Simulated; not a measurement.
# N8Si4Al4, r2SCAN: a self-consistent calculation at fixed positions

Program: an electronic-structure code (development build), plane waves with its own PAW datasets. The cell is a known structure type with other elements put in, at an estimated volume. It was generated, and needn't be a real material.

## Input

Lengths are in Å, energies in eV and positions fractional. Keys for the starting density, mixing and convergence are left out.

```yaml
crystal:
  lattice:
    - [5.262815, 0.0, 0.0]
    - [0.0, 6.459384, 0.0]
    - [0.0, 0.0, 4.976478]
  atoms:
    - { symbol: "N", position: [0.04855, 0.09562, 0.3472] }
    - { symbol: "N", position: [0.95145, 0.90438, 0.8472] }
    - { symbol: "N", position: [0.45145, 0.59562, 0.8472] }
    - { symbol: "N", position: [0.54855, 0.40438, 0.3472] }
    - { symbol: "N", position: [0.10859, 0.65527, 0.4102] }
    - { symbol: "N", position: [0.89141, 0.34473, 0.9102] }
    - { symbol: "N", position: [0.39141, 0.15527, 0.9102] }
    - { symbol: "N", position: [0.60859, 0.84473, 0.4102] }
    - { symbol: Si, position: [0.0693, 0.1249, 0.0] }
    - { symbol: Si, position: [0.9307, 0.8751, 0.5] }
    - { symbol: Si, position: [0.4307, 0.6249, 0.5] }
    - { symbol: Si, position: [0.5693, 0.3751, 0.0] }
    - { symbol: Al, position: [0.08448, 0.62255, 0.9866] }
    - { symbol: Al, position: [0.91552, 0.37745, 0.4866] }
    - { symbol: Al, position: [0.41552, 0.12255, 0.4866] }
    - { symbol: Al, position: [0.58448, 0.87745, 0.9866] }
kpoints:
  mp_grid: { grid: [4, 3, 4], shift: [0.5, 0.5, 0.0] }
magnetization:
  spin_polarized: false
scf:
  occupations: { method: fermi_dirac }
  lower_state_search: "off"
hamiltonian:
  pseudopotentials: { kind: paw }
  xc: r2scan
basis:
  ecutwfc: 500
```

## Result

- Free energy: -7806.5663 eV per cell, -487.9104 eV per atom (its zero depends on the PAW datasets)
- Energy extrapolated to zero smearing: -7806.4533 eV per cell
- Valence electrons: 68
- k-points at the start of the run: 12
- Spin: not polarised

Electrons near each atom are the smooth valence density's integral over a sphere (radii in Å: N 1.02, Si 1.40, Al 1.40). The spheres may overlap, only waves up to 11 Å⁻¹ are summed, and the values aren't ionic charges.

| Atom | Electrons |
|---|---|
| N 1 | 5.27 |
| N 2 | 5.27 |
| N 3 | 5.27 |
| N 4 | 5.27 |
| N 5 | 5.20 |
| N 6 | 5.20 |
| N 7 | 5.20 |
| N 8 | 5.20 |
| Si 9 | 5.61 |
| Si 10 | 5.61 |
| Si 11 | 5.61 |
| Si 12 | 5.61 |
| Al 13 | 2.43 |
| Al 14 | 2.43 |
| Al 15 | 2.43 |
| Al 16 | 2.43 |

Long-wave Fourier components of the smooth valence density, as its integral over the cell times exp(-iG·r), in electrons:

| h k l | d, Å | Re | Im |
|---|---|---|---|
| 1 1 0 | 4.080 | 7.75 | 0.00 |
| 1 -1 0 | 4.080 | 7.75 | 0.00 |
| 0 1 1 | 3.942 | -0.53 | -8.08 |
| 0 1 -1 | 3.942 | 0.53 | -8.08 |
| 0 2 0 | 3.230 | -0.07 | 0.00 |
| 1 1 1 | 3.155 | -0.33 | -2.88 |
| 1 1 -1 | 3.155 | 0.33 | -2.88 |
| 1 -1 1 | 3.155 | -0.33 | -2.88 |
| 1 -1 -1 | 3.155 | 0.33 | -2.88 |
| 1 2 0 | 2.753 | -12.9 | 0.00 |
| 1 -2 0 | 2.753 | 12.9 | 0.00 |
| 2 0 0 | 2.631 | 14.7 | 0.00 |
| 0 0 2 | 2.488 | 3.44 | 21.8 |
| 2 1 0 | 2.437 | 4.80 | 0.00 |

This state isn't known to be the ground state.
